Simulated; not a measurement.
# Pd3Ta, LDA: a self-consistent calculation at fixed positions

Program: an electronic-structure code (development build), plane waves with its own PAW datasets. The cell is a known structure type with other elements put in, at an estimated volume. It was generated, and needn't be a real material.

## Input

Lengths are in Å, energies in eV and positions fractional. Keys for the starting density, mixing and convergence are left out.

```yaml
crystal:
  lattice:
    - [3.884358, 0.0, 0.0]
    - [0.0, 3.884358, 0.0]
    - [0.0, 0.0, 3.884358]
  atoms:
    - { symbol: Pd, position: [0.0, 0.5, 0.5] }
    - { symbol: Pd, position: [0.5, 0.0, 0.5] }
    - { symbol: Pd, position: [0.5, 0.5, 0.0] }
    - { symbol: Ta, position: [0.0, 0.0, 0.0] }
kpoints:
  mp_grid: { grid: [5, 5, 5], shift: [0.5, 0.5, 0.5] }
magnetization:
  spin_polarized: false
scf:
  occupations: { method: cold, width: 0.0852 }
  lower_state_search: "off"
hamiltonian:
  pseudopotentials: { kind: paw }
  xc: lda
basis:
  ecutwfc: 420
```

## Result

- Free energy: -30217.8163 eV per cell, -7554.4541 eV per atom (its zero depends on the PAW datasets)
- Energy extrapolated to zero smearing: -30217.8125 eV per cell
- Valence electrons: 67
- k-points at the start of the run: 10
- Spin: not polarised

Electrons near each atom are the smooth valence density's integral over a sphere (radii in Å: Pd 1.40, Ta 1.40). The spheres may overlap, only waves up to 11 Å⁻¹ are summed, and the values aren't ionic charges.

| Atom | Electrons |
|---|---|
| Pd 1 | 17.60 |
| Pd 2 | 17.60 |
| Pd 3 | 17.60 |
| Ta 4 | 11.25 |

Long-wave Fourier components of the smooth valence density, as the integral over the cell of the density times exp(-iG·r), in electrons:

| h k l | d, Å | Re | Im |
|---|---|---|---|
| 0 0 1 | 3.884 | -5.36 | 0.00 |
| 0 1 0 | 3.884 | -5.36 | 0.00 |
| 1 0 0 | 3.884 | -5.36 | 0.00 |
| 0 1 1 | 2.747 | -4.95 | 0.00 |
| 0 1 -1 | 2.747 | -4.95 | 0.00 |
| 1 0 1 | 2.747 | -4.95 | 0.00 |
| 1 0 -1 | 2.747 | -4.95 | 0.00 |
| 1 1 0 | 2.747 | -4.95 | 0.00 |
| 1 -1 0 | 2.747 | -4.95 | 0.00 |
| 1 1 1 | 2.243 | 30.1 | 0.00 |
| 1 1 -1 | 2.243 | 30.1 | 0.00 |
| 1 -1 1 | 2.243 | 30.1 | 0.00 |
| 1 -1 -1 | 2.243 | 30.1 | 0.00 |
| 0 0 2 | 1.942 | 24.3 | 0.00 |

This state isn't known to be the ground state.
